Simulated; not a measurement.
# AgSbLi2, r2SCANh: a self-consistent calculation at fixed positions

Program: an electronic-structure code (development build), plane waves with its own PAW datasets. The cell is strained, with displaced atoms. It was generated, and needn't be a real material.

## Input

Lengths are in Å, energies in eV and positions fractional. Keys for the starting density, mixing and convergence are left out.

```yaml
crystal:
  lattice:
    - [-0.013797, 3.187238, 3.277355]
    - [3.201753, -0.005702, 3.26926]
    - [3.215183, 3.192574, -0.019132]
  atoms:
    - { symbol: Ag, position: [0.756882, 0.773594, 0.733747] }
    - { symbol: Sb, position: [0.023077, 0.006181, 0.014524] }
    - { symbol: Li, position: [0.225197, 0.25357, 0.314812] }
    - { symbol: Li, position: [0.498573, 0.504872, 0.533793] }
kpoints:
  mp_grid: { grid: [3, 3, 3], shift: [0, 0, 0] }
magnetization:
  spin_polarized: false
scf:
  occupations: { method: fermi_dirac }
hamiltonian:
  pseudopotentials: { kind: paw }
  xc: r2scanh
basis:
  ecutwfc: 500
```

## Result

The hybrid ran on the mesh above. Its free energy and density were then corrected to a 5×5×5 mesh, by adding the change that an r2SCAN run showed between the two meshes.

- Free energy: -14515.0219 eV per cell, -3628.7555 eV per atom (its zero depends on the PAW datasets)
- Valence electrons: 40
- k-points at the start of the run: 14
- Spin: not polarised

Electrons near each atom are the smooth valence density's integral over a sphere (radii in Å: Ag 1.40, Sb 1.40, Li 1.40). The spheres may overlap, only waves up to 11 Å⁻¹ are summed, and the values aren't ionic charges.

| Atom | Electrons |
|---|---|
| Ag 1 | 18.22 |
| Sb 2 | 13.30 |
| Li 3 | 2.79 |
| Li 4 | 2.66 |

Long-wave Fourier components of the smooth valence density, as the integral over the cell of the density times exp(-iG·r), in electrons:

| h k l | d, Å | Re | Im |
|---|---|---|---|
| 0 0 1 | 3.744 | 6.15 | 12.0 |
| 1 0 0 | 3.736 | 9.29 | 10.9 |
| 0 1 0 | 3.723 | 10.5 | 11.9 |
| 1 1 1 | 3.715 | 7.35 | -14.8 |
| 1 1 0 | 3.283 | -3.77 | 0.50 |
| 0 1 1 | 3.215 | -3.80 | -0.27 |
| 1 0 1 | 3.193 | -4.07 | -2.89 |
| 1 0 -1 | 2.307 | 19.6 | -0.61 |
| 0 1 -1 | 2.293 | 19.4 | -1.22 |
| 1 2 1 | 2.288 | 19.1 | -5.28 |
| 2 1 1 | 2.285 | 19.1 | -4.58 |
| 1 -1 0 | 2.266 | 19.5 | 0.67 |
| 1 1 2 | 2.265 | 18.6 | -3.92 |
| 1 1 -1 | 1.977 | 7.38 | 5.76 |

This state isn't known to be the ground state.
